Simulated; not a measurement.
# Co2S4K4, PBE: a self-consistent calculation at fixed positions

Program: an electronic-structure code (development build), plane waves with its own PAW datasets. The cell is a known structure type with other elements put in, then strained and with its atoms displaced. It was generated, and needn't be a real material.

## Input

Lengths are in Å, energies in eV and positions fractional. Keys for the starting density, mixing and convergence are left out.

```yaml
crystal:
  lattice:
    - [-0.007325, -0.095193, 6.050467]
    - [6.732204, 0.01526, -0.008217]
    - [3.383672, 6.401831, -3.126677]
  atoms:
    - { symbol: Co, position: [0.227573, 0.991634, 0.005933] }
    - { symbol: Co, position: [0.738859, 0.025975, 0.037038] }
    - { symbol: S, position: [0.951123, 0.321698, 0.841968] }
    - { symbol: S, position: [0.085828, 0.754536, 0.149275] }
    - { symbol: S, position: [0.519918, 0.067486, 0.231059] }
    - { symbol: S, position: [0.409315, 0.867881, 0.784665] }
    - { symbol: K, position: [0.153189, 0.204626, 0.289642] }
    - { symbol: K, position: [0.79644, 0.807722, 0.67044] }
    - { symbol: K, position: [0.354437, 0.471189, 0.75739] }
    - { symbol: K, position: [0.662348, 0.51423, 0.276128] }
kpoints:
  mp_grid: { grid: [4, 3, 3], shift: [0.0, 0.0, 0.5] }
magnetization:
  spin_polarized: false
scf:
  occupations: { method: gaussian, width: 0.0153 }
  lower_state_search: "off"
hamiltonian:
  pseudopotentials: { kind: paw }
  xc: pbe
basis:
  ecutwfc: 420
```

## Result

- Free energy: -20015.7634 eV per cell, -2001.5763 eV per atom (its zero depends on the PAW datasets)
- Energy extrapolated to zero smearing: -20015.7631 eV per cell
- Valence electrons: 94
- k-points at the start of the run: 19
- Spin: not polarised

Electrons near each atom are the smooth valence density's integral over a sphere (radii in Å: Co 1.39, S 1.32, K 1.40). The spheres may overlap, only waves up to 11 Å⁻¹ are summed, and the values aren't ionic charges.

| Atom | Electrons |
|---|---|
| Co 1 | 17.10 |
| Co 2 | 16.23 |
| S 3 | 5.32 |
| S 4 | 5.59 |
| S 5 | 5.41 |
| S 6 | 5.21 |
| K 7 | 7.94 |
| K 8 | 7.92 |
| K 9 | 7.92 |
| K 10 | 7.82 |

Long-wave Fourier components of the smooth valence density, as its integral over the cell times exp(-iG·r), in electrons:

| h k l | d, Å | Re | Im |
|---|---|---|---|
| 0 0 1 | 6.344 | 32.3 | -4.55 |
| 0 1 1 | 5.958 | 20.2 | -9.41 |
| 0 1 0 | 5.936 | 26.9 | -0.39 |
| 1 0 -1 | 5.527 | 0.15 | -3.15 |
| 1 0 0 | 5.395 | -1.07 | -1.46 |
| 1 -1 -1 | 4.504 | 1.86 | -1.29 |
| 1 1 0 | 4.494 | -2.02 | -3.63 |
| 1 -1 -2 | 3.719 | -9.10 | -2.30 |
| 1 1 -1 | 3.703 | 11.9 | 0.05 |
| 1 1 1 | 3.633 | 2.29 | -0.65 |
| 1 -1 0 | 3.628 | 6.44 | 0.61 |
| 0 1 2 | 3.588 | 40.2 | -11.1 |
| 0 1 -1 | 3.574 | 33.3 | 3.56 |
| 1 0 -2 | 3.518 | -1.79 | 2.19 |

This state isn't known to be the ground state.
